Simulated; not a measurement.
# In2Si6B2, RPBE: a self-consistent calculation at fixed positions

Program: an electronic-structure code (development build), plane waves with its own PAW datasets. The cell is a slab in vacuum. It was generated, and needn't be a real material.

## Input

Lengths are in Å, energies in eV and positions fractional. Keys for the starting density, mixing and convergence are left out.

```yaml
crystal:
  lattice:
    - [6.589965, 0.0, 0.0]
    - [-0.017582, 5.430417, 0.0]
    - [0.0, 0.0, 20.35401113]
  atoms:
    - { symbol: In, position: [0.315053, 0.448497, 0.5823919] }
    - { symbol: In, position: [0.790435, 0.926894, 0.57928875] }
    - { symbol: Si, position: [0.984311, 0.301385, 0.53894631] }
    - { symbol: Si, position: [0.775121, 0.300271, 0.41943514] }
    - { symbol: Si, position: [0.899958, 0.74482, 0.47581322] }
    - { symbol: Si, position: [0.291843, 0.096978, 0.4176081] }
    - { symbol: Si, position: [0.49233, 0.07782, 0.53278358] }
    - { symbol: Si, position: [0.380128, 0.656169, 0.47191619] }
    - { symbol: B, position: [0.900079, 0.448662, 0.4771174] }
    - { symbol: B, position: [0.38905, 0.939819, 0.47778205] }
kpoints:
  mp_grid: { grid: [3, 4, 1], shift: [0.0, 0.5, 0.0] }
magnetization:
  spin_polarized: false
scf:
  occupations: { method: cold, width: 0.0332 }
  lower_state_search: "off"
hamiltonian:
  pseudopotentials: { kind: paw }
  xc: rpbe
efield:
  axis: 3
  dipole_correction: true
basis:
  ecutwfc: 420
```

## Result

- Free energy: -15337.8117 eV per cell, -1533.7812 eV per atom (its zero depends on the PAW datasets)
- Energy extrapolated to zero smearing: -15337.8120 eV per cell
- Valence electrons: 56
- k-points at the start of the run: 6
- Spin: not polarised

Electrons near each atom are the smooth valence density's integral over a sphere (radii in Å: In 1.40, Si 1.40, B 1.15). The spheres may overlap, only waves up to 11 Å⁻¹ are summed, and the values aren't ionic charges.

| Atom | Electrons |
|---|---|
| In 1 | 11.60 |
| In 2 | 11.73 |
| Si 3 | 3.88 |
| Si 4 | 3.41 |
| Si 5 | 3.74 |
| Si 6 | 3.46 |
| Si 7 | 4.16 |
| Si 8 | 3.80 |
| B 9 | 4.12 |
| B 10 | 4.34 |

Long-wave Fourier components of the smooth valence density, as its integral over the cell times exp(-iG·r), in electrons:

| h k l | d, Å | Re | Im |
|---|---|---|---|
| 0 0 1 | 20.354 | -50.3 | 8.25 |
| 0 0 2 | 10.177 | 35.3 | -14.0 |
| 0 0 3 | 6.785 | -16.5 | 15.5 |
| 1 0 0 | 6.590 | -1.63 | 0.36 |
| 1 0 1 | 6.269 | 1.10 | -0.99 |
| 1 0 -1 | 6.269 | 1.60 | 0.20 |
| 1 0 2 | 5.532 | -0.11 | 1.46 |
| 1 0 -2 | 5.532 | -1.13 | -0.52 |
| 0 1 0 | 5.430 | 0.76 | -1.58 |
| 0 1 1 | 5.247 | -1.67 | 0.50 |
| 0 1 -1 | 5.247 | 0.26 | 1.65 |
| 0 0 4 | 5.088 | -0.17 | -12.7 |
| 0 1 2 | 4.791 | 1.82 | 0.88 |
| 0 1 -2 | 4.791 | -0.68 | -0.57 |

This state isn't known to be the ground state.
